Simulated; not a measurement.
# TmTe, a composed functional: a self-consistent calculation at fixed positions

Program: an electronic-structure code (development build), plane waves with its own PAW datasets. The cell matches entry 1540127 of the Crystallography Open Database, at 1.215 times its volume per atom.

## Input

Lengths are in Å, energies in eV and positions fractional. Keys for the starting density, mixing and convergence are left out.

```yaml
crystal:
  lattice:
    - [0.0, 3.227586, 3.227586]
    - [3.227586, 0.0, 3.227586]
    - [3.227586, 3.227586, 0.0]
  atoms:
    - { symbol: Tm, position: [0.5, 0.5, 0.5] }
    - { symbol: Te, position: [0.0, 0.0, 0.0] }
kpoints:
  mp_grid: { grid: [3, 3, 3], shift: [0, 0, 0] }
magnetization:
  spin_polarized: false
scf:
  occupations: { method: cold, width: 0.0229 }
hamiltonian:
  pseudopotentials: { kind: paw }
  xc: { exchange: pbe, correlation: pbe, exx: { coeff: 0.376 } }
basis:
  ecutwfc: 420
```

## Result

The hybrid ran on the mesh above. Its free energy and density were then corrected to a 5×5×5 mesh, by adding the change that a PBE run showed between the two meshes.

- Free energy: -19893.5450 eV per cell, -9946.7725 eV per atom (its zero depends on the PAW datasets)
- Valence electrons: 39
- Spin: not polarised

Electrons near each atom are the smooth valence density's integral over a sphere (radii in Å: Tm 1.40, Te 1.40). The spheres may overlap, only waves up to 11 Å⁻¹ are summed, and the values aren't ionic charges.

| Atom | Electrons |
|---|---|
| Tm 1 | 20.57 |
| Te 2 | 14.25 |

Long-wave Fourier components of the smooth valence density, as its integral over the cell times exp(-iG·r), in electrons:

| h k l | d, Å | Re | Im |
|---|---|---|---|
| 0 0 1 | 3.727 | -6.29 | 0.00 |
| 0 1 0 | 3.727 | -6.30 | 0.00 |
| 1 0 0 | 3.727 | -6.30 | 0.00 |
| 1 1 1 | 3.727 | -6.30 | 0.00 |
| 0 1 1 | 3.228 | 26.3 | 0.00 |
| 1 0 1 | 3.228 | 26.3 | 0.00 |
| 1 1 0 | 3.228 | 26.3 | 0.00 |
| 0 1 -1 | 2.282 | 20.2 | 0.00 |
| 1 0 -1 | 2.282 | 20.2 | 0.00 |
| 1 1 2 | 2.282 | 20.2 | 0.00 |
| 1 2 1 | 2.282 | 20.2 | 0.00 |
| 1 -1 0 | 2.282 | 20.2 | 0.00 |
| 2 1 1 | 2.282 | 20.2 | 0.00 |
| 0 1 2 | 1.946 | -5.70 | 0.00 |

A later search on this cell and these settings reached a lower state, so the state above isn't the ground state.
